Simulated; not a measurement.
# Cd4Au4S8Cs4, a composed functional: a self-consistent calculation at fixed positions

Program: an electronic-structure code (development build), plane waves with its own PAW datasets. The cell is strained, with displaced atoms. It was generated, and needn't be a real material.

## Input

Lengths are in Å, energies in eV and positions fractional. Keys for the starting density, mixing and convergence are left out.

```yaml
crystal:
  lattice:
    - [6.344616, -0.072594, 0.123371]
    - [3.2498, -6.857605, 0.023677]
    - [-0.226263, -0.065301, -11.97264]
  atoms:
    - { symbol: Cd, position: [0.752359, 0.997435, 0.249485] }
    - { symbol: Cd, position: [0.756202, 0.999625, 0.752512] }
    - { symbol: Cd, position: [0.242936, 0.997802, 0.250052] }
    - { symbol: Cd, position: [0.25369, 0.995694, 0.748113] }
    - { symbol: Au, position: [0.507071, 0.000321, 0.999162] }
    - { symbol: Au, position: [0.507705, 0.991378, 0.500647] }
    - { symbol: Au, position: [0.998543, 0.005331, 0.001] }
    - { symbol: Au, position: [0.998388, 0.010151, 0.500292] }
    - { symbol: S, position: [0.600622, 0.783157, 0.359131] }
    - { symbol: S, position: [0.612553, 0.785901, 0.857203] }
    - { symbol: S, position: [0.901263, 0.214044, 0.355086] }
    - { symbol: S, position: [0.894347, 0.220531, 0.855749] }
    - { symbol: S, position: [0.393001, 0.220468, 0.141879] }
    - { symbol: S, position: [0.386708, 0.216646, 0.645399] }
    - { symbol: S, position: [0.103569, 0.777823, 0.146578] }
    - { symbol: S, position: [0.115522, 0.785123, 0.641573] }
    - { symbol: Cs, position: [0.241877, 0.500668, 0.388489] }
    - { symbol: Cs, position: [0.247748, 0.503086, 0.887162] }
    - { symbol: Cs, position: [0.747196, 0.504233, 0.111519] }
    - { symbol: Cs, position: [0.747935, 0.500385, 0.617855] }
kpoints:
  mp_grid: { grid: [3, 3, 2], shift: [0.0, 0.5, 0.5] }
magnetization:
  spin_polarized: false
scf:
  occupations: { method: gaussian, width: 0.1282 }
  lower_state_search: "off"
hamiltonian:
  pseudopotentials: { kind: paw }
  xc:
    exchange: { pbe: { weight: 1.0, kappa: 1.206, mu: 0.1971 } }
    correlation: lyp
basis:
  ecutwfc: 420
```

## Result

- Free energy: -115194.7280 eV per cell, -5759.7364 eV per atom (its zero depends on the PAW datasets)
- Energy extrapolated to zero smearing: -115194.7280 eV per cell
- Valence electrons: 240
- k-points at the start of the run: 9
- Spin: not polarised

Electrons near each atom are the smooth valence density's integral over a sphere (radii in Å: Cd 1.40, Au 1.40, S 1.32, Cs 1.40). The spheres may overlap, only waves up to 11 Å⁻¹ are summed, and the values aren't ionic charges.

| Atom | Electrons |
|---|---|
| Cd 1 | 18.86 |
| Cd 2 | 18.85 |
| Cd 3 | 18.88 |
| Cd 4 | 18.90 |
| Au 5 | 18.05 |
| Au 6 | 18.05 |
| Au 7 | 18.02 |
| Au 8 | 18.10 |
| S 9 | 5.55 |
| S 10 | 5.54 |
| S 11 | 5.58 |
| S 12 | 5.51 |
| S 13 | 5.48 |
| S 14 | 5.47 |
| S 15 | 5.48 |
| S 16 | 5.52 |
| Cs 17 | 6.70 |
| Cs 18 | 6.70 |
| Cs 19 | 6.70 |
| Cs 20 | 6.70 |

Long-wave Fourier components of the smooth valence density, as its integral over the cell times exp(-iG·r), in electrons:

| h k l | d, Å | Re | Im |
|---|---|---|---|
| 0 0 1 | 11.965 | 0.22 | 0.38 |
| 0 1 0 | 6.820 | 122 | 0.63 |
| 0 0 2 | 5.983 | -9.83 | -0.22 |
| 0 1 1 | 5.955 | -0.04 | -0.52 |
| 0 1 -1 | 5.895 | -0.47 | -0.56 |
| 1 1 0 | 5.801 | 1.16 | -0.92 |
| 1 0 0 | 5.699 | 1.74 | 1.33 |
| 1 1 -1 | 5.283 | -0.65 | 2.74 |
| 1 0 -1 | 5.226 | 0.01 | 2.43 |
| 1 1 1 | 5.159 | 0.28 | 1.82 |
| 1 0 1 | 5.068 | -0.31 | -0.09 |
| 0 1 2 | 4.524 | -9.75 | -1.28 |
| 0 1 -2 | 4.471 | -9.67 | -1.45 |
| 1 1 -2 | 4.229 | -1.71 | 0.39 |

This state isn't known to be the ground state.
